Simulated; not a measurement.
# S8Ba4Cd4, a composed functional: a self-consistent calculation at fixed positions

Program: an electronic-structure code (development build), plane waves with its own PAW datasets. The cell is strained, with displaced atoms. It was generated, and needn't be a real material.

## Input

Lengths are in Å, energies in eV and positions fractional. Keys for the starting density, mixing and convergence are left out.

```yaml
crystal:
  lattice:
    - [7.1643, 0.016799, -0.041699]
    - [0.009618, 4.135133, 0.001715]
    - [-0.079747, 0.00573, 13.79585]
  atoms:
    - { symbol: S, position: [0.408804, 0.276659, 0.265163] }
    - { symbol: S, position: [0.125773, 0.76403, 0.749774] }
    - { symbol: S, position: [0.885308, 0.262076, 0.241845] }
    - { symbol: S, position: [0.602101, 0.789034, 0.756073] }
    - { symbol: Ba, position: [0.136591, 0.743035, 0.363462] }
    - { symbol: Ba, position: [0.358821, 0.244027, 0.868251] }
    - { symbol: Ba, position: [0.603721, 0.785182, 0.125998] }
    - { symbol: Ba, position: [0.890581, 0.302689, 0.63338] }
    - { symbol: S, position: [0.237708, 0.724673, 0.022681] }
    - { symbol: S, position: [0.275455, 0.194666, 0.528446] }
    - { symbol: S, position: [0.766606, 0.699194, 0.457901] }
    - { symbol: S, position: [0.768587, 0.305368, 0.962967] }
    - { symbol: Cd, position: [0.135695, 0.18705, 0.103667] }
    - { symbol: Cd, position: [0.384834, 0.714549, 0.63503] }
    - { symbol: Cd, position: [0.628505, 0.235164, 0.382467] }
    - { symbol: Cd, position: [0.908861, 0.722458, 0.892762] }
kpoints:
  mp_grid: { grid: [3, 4, 2], shift: [0.5, 0.5, 0.5] }
magnetization:
  spin_polarized: false
scf:
  occupations: { method: fermi_dirac, width: 0.0873 }
  lower_state_search: "off"
hamiltonian:
  pseudopotentials: { kind: paw }
  xc: { exchange: { pbe: 0.72, b88: 0.28 }, correlation: lda }
basis:
  ecutwfc: 420
```

## Result

- Free energy: -64716.7037 eV per cell, -4044.7940 eV per atom (its zero depends on the PAW datasets)
- Energy extrapolated to zero smearing: -64716.7037 eV per cell
- Valence electrons: 168
- k-points at the start of the run: 12
- Spin: not polarised

Electrons near each atom are the smooth valence density's integral over a sphere (radii in Å: S 1.32, Ba 1.40, Cd 1.40). The spheres may overlap, only waves up to 11 Å⁻¹ are summed, and the values aren't ionic charges.

| Atom | Electrons |
|---|---|
| S 1 | 5.55 |
| S 2 | 5.52 |
| S 3 | 5.37 |
| S 4 | 5.50 |
| Ba 5 | 7.40 |
| Ba 6 | 7.43 |
| Ba 7 | 7.39 |
| Ba 8 | 7.38 |
| S 9 | 5.53 |
| S 10 | 5.36 |
| S 11 | 5.46 |
| S 12 | 5.50 |
| Cd 13 | 18.77 |
| Cd 14 | 18.89 |
| Cd 15 | 18.93 |
| Cd 16 | 18.87 |

Long-wave Fourier components of the smooth valence density, as the integral over the cell of the density times exp(-iG·r), in electrons:

| h k l | d, Å | Re | Im |
|---|---|---|---|
| 0 0 1 | 13.795 | 3.92 | 1.99 |
| 1 0 0 | 7.164 | 0.78 | -4.95 |
| 0 0 2 | 6.898 | 3.66 | 2.80 |
| 1 0 -1 | 6.388 | 21.9 | -6.01 |
| 1 0 1 | 6.328 | 31.2 | -2.99 |
| 1 0 -2 | 4.998 | 40.8 | -2.39 |
| 1 0 2 | 4.940 | -26.3 | 4.76 |
| 0 0 3 | 4.598 | 11.5 | -4.60 |
| 0 1 0 | 4.135 | -0.86 | 1.00 |
| 0 1 1 | 3.962 | -33.7 | -5.58 |
| 0 1 -1 | 3.960 | 41.9 | 10.5 |
| 1 0 -3 | 3.890 | -10.9 | -7.36 |
| 1 0 3 | 3.849 | -17.5 | 3.23 |
| 1 1 0 | 3.589 | 3.27 | -3.00 |

This state isn't known to be the ground state.
